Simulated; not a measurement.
# Tb2Mn4, PBE: a self-consistent calculation at fixed positions

Program: an electronic-structure code (development build), plane waves with its own PAW datasets. The cell is strained, with displaced atoms. It was generated, and needn't be a real material.

## Input

Lengths are in Å, energies in eV and positions fractional. Keys for the starting density, mixing and convergence are left out.

```yaml
crystal:
  lattice:
    - [0.007288, 3.831503, 3.824964]
    - [3.831537, 0.007824, 3.824427]
    - [3.826633, 3.826063, 0.012728]
  atoms:
    - { symbol: Tb, position: [0.997375, 0.014853, 0.003462] }
    - { symbol: Tb, position: [0.324048, 0.235467, 0.235134] }
    - { symbol: Mn, position: [0.602801, 0.597461, 0.662831] }
    - { symbol: Mn, position: [0.179402, 0.627856, 0.59297] }
    - { symbol: Mn, position: [0.637338, 0.627518, 0.10006] }
    - { symbol: Mn, position: [0.649617, 0.130844, 0.612721] }
kpoints:
  mp_grid: { grid: [4, 4, 4], shift: [0.0, 0.0, 0.5] }
magnetization:
  spin_polarized: false
scf:
  occupations: { method: fermi_dirac }
  lower_state_search: "off"
hamiltonian:
  pseudopotentials: { kind: paw }
  xc: pbe
basis:
  ecutwfc: 420
```

## Result

- Free energy: -35470.2245 eV per cell, -5911.7041 eV per atom (its zero depends on the PAW datasets)
- Energy extrapolated to zero smearing: -35469.3687 eV per cell
- Valence electrons: 98
- k-points at the start of the run: 32
- Spin: not polarised

Electrons near each atom are the smooth valence density's integral over a sphere (radii in Å: Tb 1.40, Mn 1.40). The spheres may overlap, only waves up to 11 Å⁻¹ are summed, and the values aren't ionic charges.

| Atom | Electrons |
|---|---|
| Tb 1 | 16.93 |
| Tb 2 | 16.97 |
| Mn 3 | 14.48 |
| Mn 4 | 14.41 |
| Mn 5 | 14.41 |
| Mn 6 | 14.39 |

Long-wave Fourier components of the smooth valence density, as its integral over the cell times exp(-iG·r), in electrons:

| h k l | d, Å | Re | Im |
|---|---|---|---|
| 1 1 1 | 4.425 | -1.32 | -2.34 |
| 1 0 0 | 4.414 | -12.1 | 2.94 |
| 0 1 0 | 4.413 | -3.14 | -0.02 |
| 0 0 1 | 4.405 | -0.25 | 3.41 |
| 0 1 1 | 3.825 | -0.62 | -4.00 |
| 1 0 1 | 3.825 | -0.43 | 4.84 |
| 1 1 0 | 3.818 | 9.92 | 3.60 |
| 2 1 1 | 2.707 | 19.5 | -8.20 |
| 1 2 1 | 2.707 | 21.2 | -6.22 |
| 1 1 2 | 2.706 | 21.4 | -3.80 |
| 1 -1 0 | 2.704 | 20.2 | -1.14 |
| 1 0 -1 | 2.698 | 20.4 | 3.40 |
| 0 1 -1 | 2.698 | 20.4 | 3.76 |
| 1 2 2 | 2.309 | 20.7 | -22.3 |

This state isn't known to be the ground state.
